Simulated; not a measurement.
# Sr2Cl4O8, PBE: a self-consistent calculation at fixed positions

Program: an electronic-structure code (development build), plane waves with its own PAW datasets. The cell is strained, with displaced atoms. It was generated, and needn't be a real material.

## Input

Lengths are in Å, energies in eV and positions fractional. Keys for the starting density, mixing and convergence are left out.

```yaml
crystal:
  lattice:
    - [5.93466, 0.314121, -0.082974]
    - [2.632405, -5.884547, -0.003825]
    - [0.082957, 0.035316, -5.932448]
  atoms:
    - { symbol: Sr, position: [0.262382, 0.501743, 0.757412] }
    - { symbol: Sr, position: [0.759163, 0.499677, 0.253938] }
    - { symbol: Cl, position: [0.576318, 0.848134, 0.75093] }
    - { symbol: Cl, position: [0.917624, 0.157355, 0.748718] }
    - { symbol: Cl, position: [0.421256, 0.145056, 0.253081] }
    - { symbol: Cl, position: [0.0764, 0.847308, 0.254239] }
    - { symbol: O, position: [0.499019, 0.710819, 0.897892] }
    - { symbol: O, position: [0.012144, 0.279381, 0.904857] }
    - { symbol: O, position: [0.703452, 0.286048, 0.603486] }
    - { symbol: O, position: [0.79975, 0.71729, 0.593299] }
    - { symbol: O, position: [0.510328, 0.28719, 0.108686] }
    - { symbol: O, position: [0.999661, 0.70582, 0.103817] }
    - { symbol: O, position: [0.300196, 0.711787, 0.402992] }
    - { symbol: O, position: [0.196608, 0.290875, 0.39863] }
kpoints:
  mp_grid: { grid: [3, 3, 3], shift: [0.5, 0.0, 0.0] }
magnetization:
  spin_polarized: false
scf:
  occupations: { method: fermi_dirac }
  lower_state_search: "off"
hamiltonian:
  pseudopotentials: { kind: paw }
  xc: pbe
basis:
  ecutwfc: 420
```

## Result

- Free energy: -15935.7622 eV per cell, -1138.2687 eV per atom (its zero depends on the PAW datasets)
- Energy extrapolated to zero smearing: -15935.7622 eV per cell
- Valence electrons: 96
- k-points at the start of the run: 14
- Spin: not polarised

Electrons near each atom are the smooth valence density's integral over a sphere (radii in Å: Sr 1.40, Cl 1.28, O 0.95). The spheres may overlap, only waves up to 11 Å⁻¹ are summed, and the values aren't ionic charges.

| Atom | Electrons |
|---|---|
| Sr 1 | 8.07 |
| Sr 2 | 8.08 |
| Cl 3 | 8.03 |
| Cl 4 | 7.98 |
| Cl 5 | 7.80 |
| Cl 6 | 7.72 |
| O 7 | 6.05 |
| O 8 | 5.96 |
| O 9 | 5.85 |
| O 10 | 5.79 |
| O 11 | 5.95 |
| O 12 | 5.96 |
| O 13 | 5.76 |
| O 14 | 5.80 |

Long-wave Fourier components of the smooth valence density, as its integral over the cell times exp(-iG·r), in electrons:

| h k l | d, Å | Re | Im |
|---|---|---|---|
| 0 1 0 | 6.015 | -12.8 | 0.02 |
| 0 0 1 | 5.931 | -0.53 | -0.48 |
| 1 0 0 | 5.544 | 0.00 | 0.11 |
| 1 1 0 | 5.089 | 0.17 | -0.24 |
| 0 1 -1 | 4.244 | -0.27 | -0.76 |
| 0 1 1 | 4.202 | -0.28 | -0.13 |
| 1 0 1 | 4.112 | -7.12 | -1.65 |
| 1 0 -1 | 3.991 | 6.88 | 0.60 |
| 1 1 1 | 3.899 | 6.29 | 1.23 |
| 1 1 -1 | 3.826 | -6.17 | -1.36 |
| 1 -1 0 | 3.498 | -0.34 | 0.62 |
| 1 2 0 | 3.163 | -0.99 | -0.74 |
| 1 -1 1 | 3.046 | -27.8 | 1.35 |
| 0 2 0 | 3.008 | -26.1 | -0.63 |

This state isn't known to be the ground state.
